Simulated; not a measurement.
# O7Be4Te, a composed functional: a self-consistent calculation at fixed positions

Program: an electronic-structure code (development build), plane waves with its own PAW datasets. The cell matches entry 2106455 of the Crystallography Open Database, at 0.978 times its volume per atom.

## Input

Lengths are in Å, energies in eV and positions fractional. Keys for the starting density, mixing and convergence are left out.

```yaml
crystal:
  lattice:
    - [0.0, 3.759823, 3.759823]
    - [3.759823, 0.0, 3.759823]
    - [3.759823, 3.759823, 0.0]
  atoms:
    - { symbol: O, position: [0.75, 0.75, 0.75] }
    - { symbol: O, position: [0.7468, 0.2532, 0.2532] }
    - { symbol: O, position: [0.7468, 0.2532, 0.7468] }
    - { symbol: O, position: [0.2532, 0.7468, 0.7468] }
    - { symbol: O, position: [0.2532, 0.7468, 0.2532] }
    - { symbol: O, position: [0.7468, 0.7468, 0.2532] }
    - { symbol: O, position: [0.2532, 0.2532, 0.7468] }
    - { symbol: Be, position: [0.627, 0.627, 0.627] }
    - { symbol: Be, position: [0.119, 0.627, 0.627] }
    - { symbol: Be, position: [0.627, 0.627, 0.119] }
    - { symbol: Be, position: [0.627, 0.119, 0.627] }
    - { symbol: Te, position: [0.0, 0.0, 0.0] }
kpoints:
  mp_grid: { grid: [4, 4, 4], shift: [0.0, 0.0, 0.0] }
magnetization:
  spin_polarized: false
scf:
  occupations: { method: fermi_dirac }
  lower_state_search: "off"
hamiltonian:
  pseudopotentials: { kind: paw }
  xc:
    exchange: { pbe: { weight: 1.0, kappa: 0.47, mu: 0.1863 } }
    correlation: pbesol
basis:
  ecutwfc: 420
```

## Result

- Free energy: -11278.1428 eV per cell, -939.8452 eV per atom (its zero depends on the PAW datasets)
- Energy extrapolated to zero smearing: -11278.1428 eV per cell
- Valence electrons: 66
- k-points at the start of the run: 8
- Spin: not polarised

Electrons near each atom are the smooth valence density's integral over a sphere (radii in Å: O 0.95, Be 1.31, Te 1.40). The spheres may overlap, only waves up to 11 Å⁻¹ are summed, and the values aren't ionic charges.

| Atom | Electrons |
|---|---|
| O 1 | 5.98 |
| O 2 | 5.90 |
| O 3 | 5.90 |
| O 4 | 5.90 |
| O 5 | 5.90 |
| O 6 | 5.90 |
| O 7 | 5.90 |
| Be 8 | 4.75 |
| Be 9 | 4.75 |
| Be 10 | 4.75 |
| Be 11 | 4.75 |
| Te 12 | 15.51 |

Long-wave Fourier components of the smooth valence density, as the integral over the cell of the density times exp(-iG·r), in electrons:

| h k l | d, Å | Re | Im |
|---|---|---|---|
| 0 0 1 | 4.341 | 9.64 | 6.69 |
| 0 1 0 | 4.341 | 9.64 | 6.69 |
| 1 0 0 | 4.341 | 9.64 | 6.69 |
| 1 1 1 | 4.341 | 9.64 | -6.69 |
| 0 1 1 | 3.760 | 15.5 | 0.00 |
| 1 0 1 | 3.760 | 15.5 | 0.00 |
| 1 1 0 | 3.760 | 15.5 | 0.00 |
| 0 1 -1 | 2.659 | 4.02 | 0.00 |
| 1 0 -1 | 2.659 | 4.02 | 0.00 |
| 1 1 2 | 2.659 | 4.02 | 0.00 |
| 1 2 1 | 2.659 | 4.02 | 0.00 |
| 1 -1 0 | 2.659 | 4.02 | 0.00 |
| 2 1 1 | 2.659 | 4.02 | 0.00 |
| 0 1 2 | 2.267 | 7.56 | -3.37 |

This state isn't known to be the ground state.
